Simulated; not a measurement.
# S4Nb2Na2, PBE: a self-consistent calculation at fixed positions

Program: an electronic-structure code (development build), plane waves with its own PAW datasets. The cell matches entry 1538424 of the Crystallography Open Database, at 0.994 times its volume per atom.

## Input

Lengths are in Å, energies in eV and positions fractional. Keys for the starting density, mixing and convergence are left out.

```yaml
crystal:
  lattice:
    - [1.679587, 2.909129, 0.0]
    - [-1.679587, 2.909129, 0.0]
    - [0.0, 0.0, 14.490555]
  atoms:
    - { symbol: S, position: [0.3333, 0.3334, 0.142] }
    - { symbol: S, position: [0.6666, 0.6667, 0.642] }
    - { symbol: S, position: [0.3333, 0.3334, 0.358] }
    - { symbol: S, position: [0.6667, 0.6667, 0.858] }
    - { symbol: Nb, position: [0.0, 0.0, 0.25] }
    - { symbol: Nb, position: [0.0, 0.0, 0.75] }
    - { symbol: Na, position: [0.0, 0.0, 0.0] }
    - { symbol: Na, position: [0.0, 0.0, 0.5] }
kpoints:
  mp_grid: { grid: [6, 6, 2], shift: [0.0, 0.0, 0.5] }
magnetization:
  spin_polarized: false
scf:
  occupations: { method: fermi_dirac }
  lower_state_search: "off"
hamiltonian:
  pseudopotentials: { kind: paw }
  xc: pbe
basis:
  ecutwfc: 420
```

## Result

- Free energy: -15695.5347 eV per cell, -1961.9418 eV per atom (its zero depends on the PAW datasets)
- Energy extrapolated to zero smearing: -15695.5327 eV per cell
- Valence electrons: 68
- k-points at the start of the run: 21
- Spin: not polarised

Electrons near each atom are the smooth valence density's integral over a sphere (radii in Å: S 1.32, Nb 1.40, Na 1.40). The spheres may overlap, only waves up to 11 Å⁻¹ are summed, and the values aren't ionic charges.

| Atom | Electrons |
|---|---|
| S 1 | 5.54 |
| S 2 | 5.54 |
| S 3 | 5.54 |
| S 4 | 5.54 |
| Nb 5 | 11.48 |
| Nb 6 | 11.48 |
| Na 7 | 8.35 |
| Na 8 | 8.35 |

Long-wave Fourier components of the smooth valence density, as its integral over the cell times exp(-iG·r), in electrons:

| h k l | d, Å | Re | Im |
|---|---|---|---|
| 0 0 2 | 7.245 | -10.7 | 0.00 |
| 0 0 4 | 3.623 | 17.7 | 0.00 |
| 0 1 0 | 2.909 | 21.2 | 0.00 |
| 1 0 0 | 2.909 | 21.2 | 0.00 |
| 1 1 0 | 2.909 | 21.2 | 0.00 |
| 0 1 1 | 2.852 | -6.48 | 0.00 |
| 0 1 -1 | 2.852 | 6.48 | 0.00 |
| 1 0 1 | 2.852 | -6.48 | 0.00 |
| 1 0 -1 | 2.852 | 6.48 | 0.00 |
| 1 1 1 | 2.852 | 6.48 | 0.00 |
| 1 1 -1 | 2.852 | -6.48 | 0.00 |
| 0 1 2 | 2.700 | 1.74 | 0.00 |
| 0 1 -2 | 2.700 | 1.74 | 0.00 |
| 1 0 2 | 2.700 | 1.74 | 0.00 |

This state isn't known to be the ground state.
